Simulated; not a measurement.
# SnLiMgPd, PBE: a self-consistent calculation at fixed positions

Program: an electronic-structure code (development build), plane waves with its own PAW datasets. The cell is strained, with displaced atoms. It was generated, and needn't be a real material.

## Input

Lengths are in Å, energies in eV and positions fractional. Keys for the starting density, mixing and convergence are left out.

```yaml
crystal:
  lattice:
    - [-0.049498, 3.09939, 3.085807]
    - [3.110359, -0.026939, 3.063247]
    - [3.151057, 3.117528, -0.067637]
  atoms:
    - { symbol: Sn, position: [0.041175, 0.96691, 0.005604] }
    - { symbol: Li, position: [0.750189, 0.730123, 0.750494] }
    - { symbol: Mg, position: [0.516125, 0.481669, 0.4911] }
    - { symbol: Pd, position: [0.22509, 0.25349, 0.246377] }
kpoints:
  mp_grid: { grid: [5, 5, 5], shift: [0.5, 0.0, 0.5] }
magnetization:
  spin_polarized: false
scf:
  occupations: { method: fermi_dirac }
  lower_state_search: "off"
hamiltonian:
  pseudopotentials: { kind: paw }
  xc: pbe
basis:
  ecutwfc: 420
```

## Result

- Free energy: -15127.3504 eV per cell, -3781.8376 eV per atom (its zero depends on the PAW datasets)
- Energy extrapolated to zero smearing: -15127.3291 eV per cell
- Valence electrons: 45
- k-points at the start of the run: 63
- Spin: not polarised

Electrons near each atom are the smooth valence density's integral over a sphere (radii in Å: Sn 1.40, Li 1.40, Mg 1.40, Pd 1.40). The spheres may overlap, only waves up to 11 Å⁻¹ are summed, and the values aren't ionic charges.

| Atom | Electrons |
|---|---|
| Sn 1 | 12.54 |
| Li 2 | 3.05 |
| Mg 3 | 9.19 |
| Pd 4 | 17.57 |

Long-wave Fourier components of the smooth valence density, as the integral over the cell of the density times exp(-iG·r), in electrons:

| h k l | d, Å | Re | Im |
|---|---|---|---|
| 0 0 1 | 3.661 | 2.12 | -12.0 |
| 1 0 0 | 3.632 | 3.59 | -12.7 |
| 0 1 0 | 3.598 | 1.02 | -10.1 |
| 1 1 1 | 3.557 | -0.14 | 9.60 |
| 0 1 1 | 3.155 | 1.50 | 2.47 |
| 1 0 1 | 3.122 | 1.55 | -4.93 |
| 1 1 0 | 3.107 | 1.84 | -2.19 |
| 1 0 -1 | 2.246 | 22.0 | -1.14 |
| 1 -1 0 | 2.222 | 21.2 | -2.66 |
| 0 1 -1 | 2.218 | 21.8 | 1.60 |
| 1 1 2 | 2.215 | 21.8 | 1.76 |
| 2 1 1 | 2.186 | 21.0 | 0.60 |
| 1 2 1 | 2.182 | 21.4 | 3.32 |
| 0 1 2 | 1.914 | -0.58 | 4.80 |

This state isn't known to be the ground state.
